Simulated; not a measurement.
# Ag6I2S2, a composed functional: a self-consistent calculation at fixed positions

Program: an electronic-structure code (development build), plane waves with its own PAW datasets. The cell is a crystal's, with a point defect. It was generated, and needn't be a real material.

## Input

Lengths are in Å, energies in eV and positions fractional. Keys for the starting density, mixing and convergence are left out.

```yaml
crystal:
  lattice:
    - [9.439868, -0.100155, 0.088091]
    - [-0.050078, 4.972326, 0.020277]
    - [0.044046, 0.020277, 4.916792]
  atoms:
    - { symbol: Ag, position: [0.2357, 0.507437, 0.99703] }
    - { symbol: I, position: [0.757113, 0.489951, 0.990113] }
    - { symbol: Ag, position: [0.015124, 0.476284, 0.477344] }
    - { symbol: Ag, position: [0.489268, 0.503202, 0.467803] }
    - { symbol: Ag, position: [0.265077, 0.976427, 0.490663] }
    - { symbol: Ag, position: [0.763918, 0.962304, 0.531779] }
    - { symbol: S, position: [0.288656, 0.471065, 0.540707] }
    - { symbol: S, position: [0.780111, 0.474724, 0.455999] }
    - { symbol: Ag, position: [0.020754, 0.04211, 0.04904] }
    - { symbol: I, position: [0.47057, 0.031697, 0.015221] }
kpoints:
  mp_grid: { grid: [2, 4, 4], shift: [0.0, 0.0, 0.0] }
magnetization:
  spin_polarized: false
scf:
  occupations: { method: fermi_dirac, width: 0.0845 }
  lower_state_search: "off"
hamiltonian:
  pseudopotentials: { kind: paw }
  xc: { exchange: { pbe: 0.4, rpbe: 0.6 }, correlation: pbe }
total_charge: -1
basis:
  ecutwfc: 420
```

## Result

- Free energy: -62400.2222 eV per cell, -6240.0222 eV per atom (its zero depends on the PAW datasets)
- Energy extrapolated to zero smearing: -62400.1985 eV per cell
- Valence electrons: 161
- k-points at the start of the run: 20
- Spin: not polarised

Electrons near each atom are the smooth valence density's integral over a sphere (radii in Å: Ag 1.40, I 1.40, S 1.32). The spheres may overlap, only waves up to 11 Å⁻¹ are summed, and the values aren't ionic charges.

| Atom | Electrons |
|---|---|
| Ag 1 | 18.08 |
| I 2 | 15.31 |
| Ag 3 | 18.15 |
| Ag 4 | 18.51 |
| Ag 5 | 18.03 |
| Ag 6 | 18.00 |
| S 7 | 6.22 |
| S 8 | 5.78 |
| Ag 9 | 17.93 |
| I 10 | 15.15 |

Long-wave Fourier components of the smooth valence density, as its integral over the cell times exp(-iG·r), in electrons:

| h k l | d, Å | Re | Im |
|---|---|---|---|
| 1 0 0 | 9.437 | 4.18 | -10.3 |
| 0 1 0 | 4.971 | -9.75 | -4.49 |
| 0 0 1 | 4.916 | -13.1 | -8.39 |
| 2 0 0 | 4.719 | -8.69 | 7.61 |
| 1 -1 0 | 4.437 | 1.67 | 4.25 |
| 1 0 1 | 4.393 | 0.39 | -6.61 |
| 1 1 0 | 4.361 | -0.53 | -3.54 |
| 1 0 -1 | 4.327 | 7.70 | -1.38 |
| 0 1 1 | 3.510 | 3.08 | -7.74 |
| 0 1 -1 | 3.481 | 7.12 | -8.66 |
| 2 -1 0 | 3.458 | 0.92 | 16.4 |
| 2 0 1 | 3.436 | 3.00 | -20.2 |
| 2 1 0 | 3.387 | -0.98 | -6.44 |
| 2 0 -1 | 3.373 | 5.11 | 4.82 |

This state isn't known to be the ground state.
